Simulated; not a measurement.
# S2Ce2F2, LDA: a self-consistent calculation at fixed positions

Program: an electronic-structure code (development build), plane waves with its own PAW datasets. The cell is a known structure type with other elements put in, at an estimated volume. It was generated, and needn't be a real material.

## Input

Lengths are in Å, energies in eV and positions fractional. Keys for the starting density, mixing and convergence are left out.

```yaml
crystal:
  lattice:
    - [4.075069, 0.0, 0.0]
    - [-2.037534, 3.529119, 0.0]
    - [-2.037534, 1.176373, 8.417192]
  atoms:
    - { symbol: S, position: [0.3911, 0.6089, 0.1733] }
    - { symbol: S, position: [0.6089, 0.3911, 0.8267] }
    - { symbol: Ce, position: [0.5, 0.5, 0.5], spin: 1, spin_axis: [-0.23313, 0.1346, 0.96308] }
    - { symbol: F, position: [0.1673, 0.8327, 0.5019] }
    - { symbol: F, position: [0.8327, 0.1673, 0.4981] }
    - { symbol: Ce, position: [0.0, 0.0, 0.0], spin: -1, spin_axis: [-0.23313, 0.1346, 0.96308] }
kpoints:
  mp_grid: { grid: [5, 5, 2], shift: [0.0, 0.0, 0.0] }
magnetization:
  noncollinear: true
  spin_orbit: false
scf:
  occupations: { method: gaussian, width: 0.0215 }
hamiltonian:
  pseudopotentials: { kind: paw }
  xc: lda
basis:
  ecutwfc: 420
```

## Result

- Free energy: -16132.7881 eV per cell, -2688.7980 eV per atom (its zero depends on the PAW datasets)
- Energy extrapolated to zero smearing: -16132.7848 eV per cell
- Valence electrons: 50
- k-points at the start of the run: 18
- Spin: spinor wavefunctions
- Total spin moment of the cell: about (-0.4, 0.7, 1.8) μB

Electrons near each atom are the smooth valence density's integral over a sphere (radii in Å: S 1.32, Ce 1.40, F 0.96). The spheres may overlap, only waves up to 11 Å⁻¹ are summed, and the values aren't ionic charges. The spin moments are the program's own, under a smooth weight round each atom that overlaps its neighbours', so an atom can show some of a neighbour's spin and they needn't add up to the total.

| Atom | Electrons | Spin moment (x, y, z), μB |
|---|---|---|
| S 1 | 5.44 | 0.00, 0.00, 0.00 |
| S 2 | 5.44 | 0.00, 0.00, 0.00 |
| Ce 3 | 9.38 | -0.18, 0.31, 0.75 |
| F 4 | 6.74 | -0.01, 0.01, 0.02 |
| F 5 | 6.74 | -0.01, 0.01, 0.02 |
| Ce 6 | 9.40 | -0.18, 0.31, 0.76 |

Long-wave Fourier components of the smooth valence density, as the integral over the cell of the density times exp(-iG·r), in electrons:

| h k l | d, Å | Re | Im |
|---|---|---|---|
| 0 0 1 | 8.417 | -8.48 | 0.00 |
| 0 0 2 | 4.209 | 21.9 | 0.00 |
| 0 1 0 | 3.495 | 0.58 | 0.00 |
| 1 -1 -1 | 3.495 | 0.58 | 0.00 |
| 1 0 0 | 3.495 | 0.58 | 0.00 |
| 0 1 1 | 3.399 | 6.49 | 0.00 |
| 1 0 -1 | 3.399 | 6.49 | 0.00 |
| 1 -1 0 | 3.399 | 6.49 | 0.00 |
| 0 1 -1 | 3.080 | -0.88 | 0.00 |
| 1 0 1 | 3.080 | -0.88 | 0.00 |
| 1 -1 -2 | 3.080 | -0.88 | 0.00 |
| 0 1 2 | 2.893 | 10.4 | 0.00 |
| 1 0 -2 | 2.893 | 10.4 | 0.00 |
| 1 -1 1 | 2.893 | 10.4 | 0.00 |

This state isn't known to be the ground state. An open f shell has many self-consistent states, and a run often ends in a higher one.
